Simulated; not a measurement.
# F6NaVK2, a composed functional: a self-consistent calculation at fixed positions

Program: an electronic-structure code (development build), plane waves with its own PAW datasets. The cell is a known structure type with other elements put in, then strained and with its atoms displaced. It was generated, and needn't be a real material.

## Input

Lengths are in Å, energies in eV and positions fractional. Keys for the starting density, mixing and convergence are left out.

```yaml
crystal:
  lattice:
    - [0.106531, 4.195716, 3.996117]
    - [4.073408, 0.112999, 3.989649]
    - [4.043953, 4.159793, 0.142454]
  atoms:
    - { symbol: F, position: [0.713955, 0.219433, 0.266582] }
    - { symbol: F, position: [0.195141, 0.816427, 0.23513] }
    - { symbol: F, position: [0.214249, 0.793713, 0.753996] }
    - { symbol: F, position: [0.741974, 0.26802, 0.80283] }
    - { symbol: F, position: [0.213582, 0.246094, 0.718556] }
    - { symbol: F, position: [0.760636, 0.78082, 0.229446] }
    - { symbol: Na, position: [0.522249, 0.507872, 0.496883] }
    - { symbol: V, position: [0.973288, 0.013086, 0.022629] }
    - { symbol: K, position: [0.209716, 0.289267, 0.269001] }
    - { symbol: K, position: [0.750606, 0.742766, 0.729601] }
kpoints:
  mp_grid: { grid: [4, 4, 4], shift: [0.0, 0.0, 0.0] }
magnetization:
  spin_polarized: false
scf:
  occupations: { method: fermi_dirac, width: 0.0216 }
  lower_state_search: "off"
hamiltonian:
  pseudopotentials: { kind: paw }
  xc:
    exchange: { pbe: { weight: 1.0, kappa: 0.541, mu: 0.2446 } }
    correlation: lda
basis:
  ecutwfc: 420
```

## Result

- Free energy: -12475.8592 eV per cell, -1247.5859 eV per atom (its zero depends on the PAW datasets)
- Energy extrapolated to zero smearing: -12475.8325 eV per cell
- Valence electrons: 82
- k-points at the start of the run: 36
- Spin: not polarised

Electrons near each atom are the smooth valence density's integral over a sphere (radii in Å: F 0.96, Na 1.40, V 1.40, K 1.40). The spheres may overlap, only waves up to 11 Å⁻¹ are summed, and the values aren't ionic charges.

| Atom | Electrons |
|---|---|
| F 1 | 6.80 |
| F 2 | 6.79 |
| F 3 | 6.76 |
| F 4 | 6.79 |
| F 5 | 6.78 |
| F 6 | 6.84 |
| Na 7 | 8.73 |
| V 8 | 14.29 |
| K 9 | 7.88 |
| K 10 | 7.88 |

Long-wave Fourier components of the smooth valence density, as its integral over the cell times exp(-iG·r), in electrons:

| h k l | d, Å | Re | Im |
|---|---|---|---|
| 1 1 1 | 4.774 | 13.5 | 1.18 |
| 1 0 0 | 4.607 | 7.98 | 3.45 |
| 0 1 0 | 4.602 | 6.88 | -1.03 |
| 0 0 1 | 4.551 | 2.57 | -1.87 |
| 1 0 1 | 4.119 | 17.2 | 1.81 |
| 0 1 1 | 4.003 | 16.4 | -3.62 |
| 1 1 0 | 3.918 | 16.6 | 0.56 |
| 1 1 2 | 2.897 | 13.5 | 3.41 |
| 2 1 1 | 2.892 | 14.3 | 1.54 |
| 1 2 1 | 2.849 | 13.5 | -9.44 |
| 1 -1 0 | 2.845 | 14.6 | -2.14 |
| 0 1 -1 | 2.788 | 13.8 | 3.33 |
| 1 0 -1 | 2.754 | 12.2 | 3.58 |
| 2 1 2 | 2.513 | 0.59 | 4.11 |

This state isn't known to be the ground state.
